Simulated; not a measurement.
# Mg2W2O8, r2SCAN: a self-consistent calculation at fixed positions

Program: an electronic-structure code (development build), plane waves with its own PAW datasets. The cell matches entry 9013902 of the Crystallography Open Database, at 1.038 times its volume per atom.

## Input

Lengths are in Å, energies in eV and positions fractional. Keys for the starting density, mixing and convergence are left out.

```yaml
crystal:
  lattice:
    - [4.754618, 0.0, 0.0]
    - [0.0, 5.753939, 0.0]
    - [-0.072524, 0.0, 5.0062]
  atoms:
    - { symbol: Mg, position: [0.5, 0.6742, 0.25] }
    - { symbol: Mg, position: [0.5, 0.3258, 0.75] }
    - { symbol: W, position: [0.0, 0.1819, 0.25] }
    - { symbol: W, position: [0.0, 0.8181, 0.75] }
    - { symbol: O, position: [0.216, 0.107, 0.937] }
    - { symbol: O, position: [0.784, 0.107, 0.563] }
    - { symbol: O, position: [0.784, 0.893, 0.063] }
    - { symbol: O, position: [0.216, 0.893, 0.437] }
    - { symbol: O, position: [0.256, 0.3766, 0.397] }
    - { symbol: O, position: [0.744, 0.3766, 0.103] }
    - { symbol: O, position: [0.744, 0.6234, 0.603] }
    - { symbol: O, position: [0.256, 0.6234, 0.897] }
kpoints:
  mp_grid: { grid: [4, 3, 4], shift: [0.0, 0.0, 0.5] }
magnetization:
  spin_polarized: false
scf:
  occupations: { method: fermi_dirac }
  lower_state_search: "off"
hamiltonian:
  pseudopotentials: { kind: paw }
  xc: r2scan
basis:
  ecutwfc: 500
```

## Result

- Free energy: -29206.9754 eV per cell, -2433.9146 eV per atom (its zero depends on the PAW datasets)
- Energy extrapolated to zero smearing: -29206.9754 eV per cell
- Valence electrons: 96
- k-points at the start of the run: 16
- Spin: not polarised

Electrons near each atom are the smooth valence density's integral over a sphere (radii in Å: Mg 1.40, W 1.40, O 0.95). The spheres may overlap, only waves up to 11 Å⁻¹ are summed, and the values aren't ionic charges.

| Atom | Electrons |
|---|---|
| Mg 1 | 9.33 |
| Mg 2 | 9.33 |
| W 3 | 13.39 |
| W 4 | 13.39 |
| O 5 | 5.80 |
| O 6 | 5.80 |
| O 7 | 5.80 |
| O 8 | 5.80 |
| O 9 | 5.81 |
| O 10 | 5.81 |
| O 11 | 5.81 |
| O 12 | 5.81 |

Long-wave Fourier components of the smooth valence density, as its integral over the cell times exp(-iG·r), in electrons:

| h k l | d, Å | Re | Im |
|---|---|---|---|
| 0 1 0 | 5.754 | 2.83 | 0.00 |
| 1 0 0 | 4.754 | 7.52 | 0.00 |
| 0 1 1 | 3.777 | -5.85 | 0.00 |
| 0 1 -1 | 3.777 | 5.85 | 0.00 |
| 1 1 0 | 3.665 | 17.8 | 0.00 |
| 1 -1 0 | 3.665 | 17.8 | 0.00 |
| 1 1 -1 | 2.973 | 23.9 | 0.00 |
| 1 -1 -1 | 2.973 | -23.9 | 0.00 |
| 1 1 1 | 2.942 | -23.9 | 0.00 |
| 1 -1 1 | 2.942 | 23.9 | 0.00 |
| 0 2 0 | 2.877 | -12.8 | 0.00 |
| 0 0 2 | 2.503 | -9.03 | 0.00 |
| 0 2 1 | 2.494 | -3.84 | 0.00 |
| 0 2 -1 | 2.494 | 3.84 | 0.00 |

This state isn't known to be the ground state.
